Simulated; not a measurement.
# CuZr, PBE0: a self-consistent calculation at fixed positions

Program: an electronic-structure code (development build), plane waves with its own PAW datasets. The cell is a known structure type with other elements put in, at an estimated volume. It was generated, and needn't be a real material.

## Input

Lengths are in Å, energies in eV and positions fractional. Keys for the starting density, mixing and convergence are left out.

```yaml
crystal:
  lattice:
    - [3.286273, 0.0, 0.0]
    - [0.0, 3.286273, 0.0]
    - [0.0, 0.0, 3.286273]
  atoms:
    - { symbol: Cu, position: [0.0, 0.0, 0.0] }
    - { symbol: Zr, position: [0.5, 0.5, 0.5] }
kpoints:
  mp_grid: { grid: [4, 4, 4], shift: [0, 0, 0] }
magnetization:
  spin_polarized: false
scf:
  occupations: { method: fermi_dirac, width: 0.0119 }
hamiltonian:
  pseudopotentials: { kind: paw }
  xc: pbe0
basis:
  ecutwfc: 420
```

## Result

The hybrid ran on the mesh above. Its free energy and density were then corrected to a 6×6×6 mesh, by adding the change that a PBE run showed between the two meshes.

- Free energy: -10810.0635 eV per cell, -5405.0317 eV per atom (its zero depends on the PAW datasets)
- Valence electrons: 31
- k-points at the start of the run: 10
- Spin: not polarised

Electrons near each atom are the smooth valence density's integral over a sphere (radii in Å: Cu 1.40, Zr 1.40). The spheres may overlap, only waves up to 11 Å⁻¹ are summed, and the values aren't ionic charges.

| Atom | Electrons |
|---|---|
| Cu 1 | 18.71 |
| Zr 2 | 9.86 |

Long-wave Fourier components of the smooth valence density, as its integral over the cell times exp(-iG·r), in electrons:

| h k l | d, Å | Re | Im |
|---|---|---|---|
| 0 0 1 | 3.286 | 8.75 | 0.00 |
| 0 1 0 | 3.286 | 8.75 | 0.00 |
| 1 0 0 | 3.286 | 8.75 | 0.00 |
| 0 1 1 | 2.324 | 16.8 | 0.00 |
| 0 1 -1 | 2.324 | 16.8 | 0.00 |
| 1 0 1 | 2.324 | 16.8 | 0.00 |
| 1 0 -1 | 2.324 | 16.8 | 0.00 |
| 1 1 0 | 2.324 | 16.8 | 0.00 |
| 1 -1 0 | 2.324 | 16.8 | 0.00 |
| 1 1 1 | 1.897 | 8.00 | 0.00 |
| 1 1 -1 | 1.897 | 8.00 | 0.00 |
| 1 -1 1 | 1.897 | 8.00 | 0.00 |
| 1 -1 -1 | 1.897 | 8.00 | 0.00 |
| 0 0 2 | 1.643 | 11.5 | 0.00 |

This state isn't known to be the ground state.
